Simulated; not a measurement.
# Cu2S4, r2SCAN: a self-consistent calculation at fixed positions

Program: an electronic-structure code (development build), plane waves with its own PAW datasets. The cell is a known structure type with other elements put in, at an estimated volume. It was generated, and needn't be a real material.

## Input

Lengths are in Å, energies in eV and positions fractional. Keys for the starting density, mixing and convergence are left out.

```yaml
crystal:
  lattice:
    - [3.08859133, 0.0, 0.0]
    - [-1.54429517, 2.67479828, 0.0]
    - [0.0, 0.0, 12.324855]
  atoms:
    - { symbol: Cu, position: [0.3333, 0.6667, 0.25] }
    - { symbol: Cu, position: [0.6666, 0.3333, 0.75] }
    - { symbol: S, position: [0.3333, 0.6667, 0.625] }
    - { symbol: S, position: [0.6666, 0.3333, 0.125] }
    - { symbol: S, position: [0.3333, 0.6667, 0.875] }
    - { symbol: S, position: [0.6667, 0.3334, 0.375] }
kpoints:
  mp_grid: { grid: [7, 7, 2], shift: [0.0, 0.0, 0.0] }
magnetization:
  spin_polarized: false
scf:
  occupations: { method: fermi_dirac, width: 0.0214 }
  lower_state_search: "off"
hamiltonian:
  pseudopotentials: { kind: paw }
  xc: r2scan
basis:
  ecutwfc: 500
```

## Result

- Free energy: -16883.3688 eV per cell, -2813.8948 eV per atom (its zero depends on the PAW datasets)
- Energy extrapolated to zero smearing: -16883.3641 eV per cell
- Valence electrons: 62
- k-points at the start of the run: 50
- Spin: not polarised

Electrons near each atom are the smooth valence density's integral over a sphere (radii in Å: Cu 1.40, S 1.32). The spheres may overlap, only waves up to 11 Å⁻¹ are summed, and the values aren't ionic charges.

| Atom | Electrons |
|---|---|
| Cu 1 | 19.00 |
| Cu 2 | 19.00 |
| S 3 | 5.17 |
| S 4 | 5.17 |
| S 5 | 5.17 |
| S 6 | 5.17 |

Long-wave Fourier components of the smooth valence density, as the integral over the cell of the density times exp(-iG·r), in electrons:

| h k l | d, Å | Re | Im |
|---|---|---|---|
| 0 0 2 | 6.162 | -35.2 | 0.00 |
| 0 0 4 | 3.081 | 18.7 | 0.00 |
| 1 0 0 | 2.675 | -17.8 | 0.00 |
| 0 1 0 | 2.675 | -17.8 | 0.00 |
| 1 -1 0 | 2.675 | -17.8 | -0.01 |
| 1 0 1 | 2.614 | -18.7 | -0.01 |
| 1 0 -1 | 2.614 | 18.7 | 0.01 |
| 0 1 1 | 2.614 | 18.7 | 0.00 |
| 0 1 -1 | 2.614 | -18.7 | 0.00 |
| 1 -1 1 | 2.614 | 18.7 | 0.01 |
| 1 -1 -1 | 2.614 | -18.7 | -0.01 |
| 1 0 2 | 2.454 | 13.1 | 0.01 |
| 1 0 -2 | 2.454 | 13.1 | 0.00 |
| 0 1 2 | 2.454 | 13.1 | 0.00 |

This state isn't known to be the ground state.
